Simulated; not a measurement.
# TaMnN2, r2SCAN +U with spin-orbit coupling: a self-consistent calculation at fixed positions

Program: an electronic-structure code (development build), plane waves with its own PAW datasets. The cell is a known structure type with other elements put in, at an estimated volume. It was generated, and needn't be a real material.

## Input

Lengths are in Å, energies in eV and positions fractional. Keys for the starting density, mixing and convergence are left out.

```yaml
crystal:
  lattice:
    - [3.125184, 0.0, 0.0]
    - [-1.562592, 2.706493, 0.0]
    - [0.0, -1.804325, 5.792622]
  atoms:
    - { symbol: Ta, position: [0.5, 0.0, 0.5] }
    - { symbol: Mn, position: [0.0, 0.0, 0.0], spin: 4.5, spin_axis: [1.0, 0.0, 0.0] }
    - { symbol: "N", position: [0.119, 0.238, 0.357] }
    - { symbol: "N", position: [0.881, 0.762, 0.643] }
kpoints:
  mp_grid: { grid: [7, 7, 3], shift: [0.0, 0.5, 0.5] }
magnetization:
  noncollinear: true
  spin_orbit: true
scf:
  occupations: { method: fermi_dirac, width: 0.0122 }
hamiltonian:
  pseudopotentials: { kind: paw_fr }
  xc: r2scan
  hubbard:
    projectors: all-electron-ortho-atomic
    sites: [{ species: Mn, l: d, u_eff: 5.92 }]
basis:
  ecutwfc: 500
```

## Result

- Free energy: -14593.3847 eV per cell, -3648.3462 eV per atom (its zero depends on the PAW datasets)
- Energy extrapolated to zero smearing: -14593.3846 eV per cell
- Valence electrons: 38
- k-points at the start of the run: 44
- Spin: spinor wavefunctions
- Total spin moment of the cell: about (4.0, 0.0, 0.0) μB

Electrons near each atom are the smooth valence density's integral over a sphere (radii in Å: Ta 1.40, Mn 1.40, N 1.02). The spheres may overlap, only waves up to 11 Å⁻¹ are summed, and the values aren't ionic charges. The spin moments are the program's own, under a smooth weight round each atom that overlaps its neighbours', so an atom can show some of a neighbour's spin and they needn't add up to the total.

| Atom | Electrons | Spin moment (x, y, z), μB |
|---|---|---|
| Ta 1 | 12.30 | -0.08, 0.00, 0.00 |
| Mn 2 | 14.12 | 4.01, 0.00, 0.00 |
| N 3 | 5.32 | 0.03, 0.00, 0.00 |
| N 4 | 5.32 | 0.03, 0.00, 0.00 |

Eigenvalues of the Hubbard occupation matrices (spin and orbital together):

- Mn 2 3d: 0.02 0.02 0.04 0.04 0.25 0.93 1.00 1.00 1.00 1.00

Long-wave Fourier components of the smooth valence density, as its integral over the cell times exp(-iG·r), in electrons:

| h k l | d, Å | Re | Im |
|---|---|---|---|
| 0 0 1 | 5.793 | -2.91 | 0.00 |
| 0 0 2 | 2.896 | 14.8 | 0.00 |
| 0 1 -1 | 2.674 | 8.62 | 0.00 |
| 1 0 0 | 2.674 | 8.63 | 0.00 |
| 1 -1 0 | 2.674 | 8.63 | 0.00 |
| 0 1 0 | 2.584 | 15.2 | 0.00 |
| 1 0 -1 | 2.584 | 15.2 | 0.00 |
| 1 -1 1 | 2.584 | 15.2 | 0.00 |
| 0 1 -2 | 2.297 | 7.74 | 0.00 |
| 1 0 1 | 2.297 | 7.75 | 0.00 |
| 1 -1 -1 | 2.297 | 7.75 | 0.00 |
| 0 1 1 | 2.135 | 0.04 | 0.00 |
| 1 0 -2 | 2.135 | 0.04 | 0.00 |
| 1 -1 2 | 2.135 | 0.04 | 0.00 |

This state isn't known to be the ground state.
